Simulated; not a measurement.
# S8Hg2Sn2Ag4, r2SCAN: a self-consistent calculation at fixed positions

Program: an electronic-structure code (development build), plane waves with its own PAW datasets. The cell is a known structure type with other elements put in, then strained and with its atoms displaced. It was generated, and needn't be a real material.

## Input

Lengths are in Å, energies in eV and positions fractional. Keys for the starting density, mixing and convergence are left out.

```yaml
crystal:
  lattice:
    - [8.102629, 0.001405, 0.037394]
    - [0.001218, 7.007286, 0.069763]
    - [0.030893, 0.066437, 6.77743]
  atoms:
    - { symbol: S, position: [0.018414, 0.605005, 0.169842] }
    - { symbol: S, position: [0.510487, 0.384261, 0.628496] }
    - { symbol: Hg, position: [0.983885, 0.663148, 0.566718] }
    - { symbol: Hg, position: [0.488022, 0.343886, 0.990251] }
    - { symbol: S, position: [0.248689, 0.179243, 0.13801] }
    - { symbol: S, position: [0.264558, 0.833435, 0.623288] }
    - { symbol: S, position: [0.74981, 0.179792, 0.139804] }
    - { symbol: S, position: [0.739002, 0.833348, 0.659341] }
    - { symbol: Sn, position: [0.984339, 0.308903, 0.052509] }
    - { symbol: Sn, position: [0.497192, 0.643198, 0.508082] }
    - { symbol: Ag, position: [0.244906, 0.170654, 0.484033] }
    - { symbol: Ag, position: [0.243277, 0.837231, 0.033803] }
    - { symbol: Ag, position: [0.746821, 0.162403, 0.504422] }
    - { symbol: Ag, position: [0.754276, 0.834613, 0.001288] }
    - { symbol: S, position: [0.002799, 0.335145, 0.687728] }
    - { symbol: S, position: [0.52544, 0.649277, 0.172614] }
kpoints:
  mp_grid: { grid: [3, 3, 3], shift: [0.0, 0.0, 0.5] }
magnetization:
  spin_polarized: false
scf:
  occupations: { method: fermi_dirac }
  lower_state_search: "off"
hamiltonian:
  pseudopotentials: { kind: paw }
  xc: r2scan
basis:
  ecutwfc: 500
```

## Result

- Free energy: -77396.5795 eV per cell, -4837.2862 eV per atom (its zero depends on the PAW datasets)
- Energy extrapolated to zero smearing: -77396.5787 eV per cell
- Valence electrons: 192
- k-points at the start of the run: 14
- Spin: not polarised

Electrons near each atom are the smooth valence density's integral over a sphere (radii in Å: S 1.32, Hg 1.40, Sn 1.40, Ag 1.40). The spheres may overlap, only waves up to 11 Å⁻¹ are summed, and the values aren't ionic charges.

| Atom | Electrons |
|---|---|
| S 1 | 5.43 |
| S 2 | 5.84 |
| Hg 3 | 18.64 |
| Hg 4 | 18.63 |
| S 5 | 5.52 |
| S 6 | 5.34 |
| S 7 | 5.56 |
| S 8 | 5.48 |
| Sn 9 | 12.62 |
| Sn 10 | 12.81 |
| Ag 11 | 18.07 |
| Ag 12 | 17.95 |
| Ag 13 | 18.04 |
| Ag 14 | 18.09 |
| S 15 | 5.38 |
| S 16 | 5.48 |

Long-wave Fourier components of the smooth valence density, as the integral over the cell of the density times exp(-iG·r), in electrons:

| h k l | d, Å | Re | Im |
|---|---|---|---|
| 1 0 0 | 8.102 | 0.65 | 1.98 |
| 0 1 0 | 7.006 | -0.22 | -2.49 |
| 0 0 1 | 6.776 | 0.08 | -0.48 |
| 1 1 0 | 5.300 | 1.96 | 7.21 |
| 1 -1 0 | 5.299 | 5.96 | -7.54 |
| 1 0 1 | 5.222 | -13.6 | 1.15 |
| 1 0 -1 | 5.175 | -1.08 | -2.40 |
| 0 1 1 | 4.920 | -5.57 | 2.98 |
| 0 1 -1 | 4.823 | 9.18 | 11.0 |
| 1 1 1 | 4.218 | -5.21 | -1.72 |
| 1 -1 -1 | 4.192 | -0.15 | -1.17 |
| 1 -1 1 | 4.156 | 9.96 | 1.72 |
| 1 1 -1 | 4.133 | 15.2 | 3.67 |
| 2 0 0 | 4.051 | -10.8 | 2.99 |

This state isn't known to be the ground state.
